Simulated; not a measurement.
# F6CuHgOSnBa3, PBE: a self-consistent calculation at fixed positions

Program: an electronic-structure code (development build), plane waves with its own PAW datasets. The cell is a stack of two films. It was generated, and needn't be a real material.

## Input

Lengths are in Å, energies in eV and positions fractional. Keys for the starting density, mixing and convergence are left out.

```yaml
crystal:
  lattice:
    - [5.378165, 0.11243, 0.077391]
    - [0.117468, 5.689706, -0.003127]
    - [0.140214, -0.005423, 9.370062]
  atoms:
    - { symbol: F, position: [0.050707, 0.154132, 0.196305] }
    - { symbol: F, position: [0.538142, 0.057521, 0.344578] }
    - { symbol: F, position: [0.480716, 0.288183, 0.078443] }
    - { symbol: F, position: [0.658373, 0.473689, 0.34376] }
    - { symbol: F, position: [0.170822, 0.606485, 0.226232] }
    - { symbol: F, position: [0.697947, 0.740459, 0.069896] }
    - { symbol: Cu, position: [0.350982, 0.293213, 0.290836] }
    - { symbol: Hg, position: [0.857349, 0.820898, 0.239553] }
    - { symbol: O, position: [0.839115, 0.17971, 0.814974] }
    - { symbol: Sn, position: [0.381501, 0.620458, 0.535337] }
    - { symbol: Ba, position: [0.344196, 0.139018, 0.846611] }
    - { symbol: Ba, position: [0.899052, 0.683079, 0.833184] }
    - { symbol: Ba, position: [0.828173, 0.158494, 0.522726] }
kpoints:
  mp_grid: { grid: [4, 3, 2], shift: [0.0, 0.5, 0.5] }
magnetization:
  spin_polarized: false
scf:
  occupations: { method: fermi_dirac }
  lower_state_search: "off"
hamiltonian:
  pseudopotentials: { kind: paw }
  xc: pbe
basis:
  ecutwfc: 420
```

## Result

- Free energy: -49730.6917 eV per cell, -3825.4378 eV per atom (its zero depends on the PAW datasets)
- Energy extrapolated to zero smearing: -49730.5756 eV per cell
- Valence electrons: 131
- k-points at the start of the run: 12
- Spin: not polarised

Electrons near each atom are the smooth valence density's integral over a sphere (radii in Å: F 0.96, Cu 1.40, Hg 1.40, O 0.95, Sn 1.40, Ba 1.40). The spheres may overlap, only waves up to 11 Å⁻¹ are summed, and the values aren't ionic charges.

| Atom | Electrons |
|---|---|
| F 1 | 6.66 |
| F 2 | 6.79 |
| F 3 | 6.67 |
| F 4 | 6.67 |
| F 5 | 6.69 |
| F 6 | 6.78 |
| Cu 7 | 19.10 |
| Hg 8 | 18.82 |
| O 9 | 5.53 |
| Sn 10 | 12.06 |
| Ba 11 | 7.38 |
| Ba 12 | 7.36 |
| Ba 13 | 7.40 |

Long-wave Fourier components of the smooth valence density, as its integral over the cell times exp(-iG·r), in electrons:

| h k l | d, Å | Re | Im |
|---|---|---|---|
| 0 0 1 | 9.367 | -5.15 | -43.3 |
| 0 1 0 | 5.686 | -1.60 | -8.11 |
| 1 0 0 | 5.373 | -9.42 | 5.54 |
| 0 1 -1 | 4.865 | 9.20 | -0.33 |
| 0 1 1 | 4.856 | 4.66 | 3.87 |
| 1 0 1 | 4.721 | 7.55 | 11.9 |
| 0 0 2 | 4.684 | -32.2 | 9.96 |
| 1 0 -1 | 4.603 | 12.5 | 1.15 |
| 1 1 0 | 3.989 | -8.67 | 30.7 |
| 1 -1 0 | 3.827 | 30.6 | -4.34 |
| 1 1 1 | 3.697 | 7.53 | 16.5 |
| 1 1 -1 | 3.643 | -42.4 | -15.0 |
| 0 1 -2 | 3.619 | -21.2 | 3.93 |
| 0 1 2 | 3.611 | 7.53 | 9.45 |

This state isn't known to be the ground state.
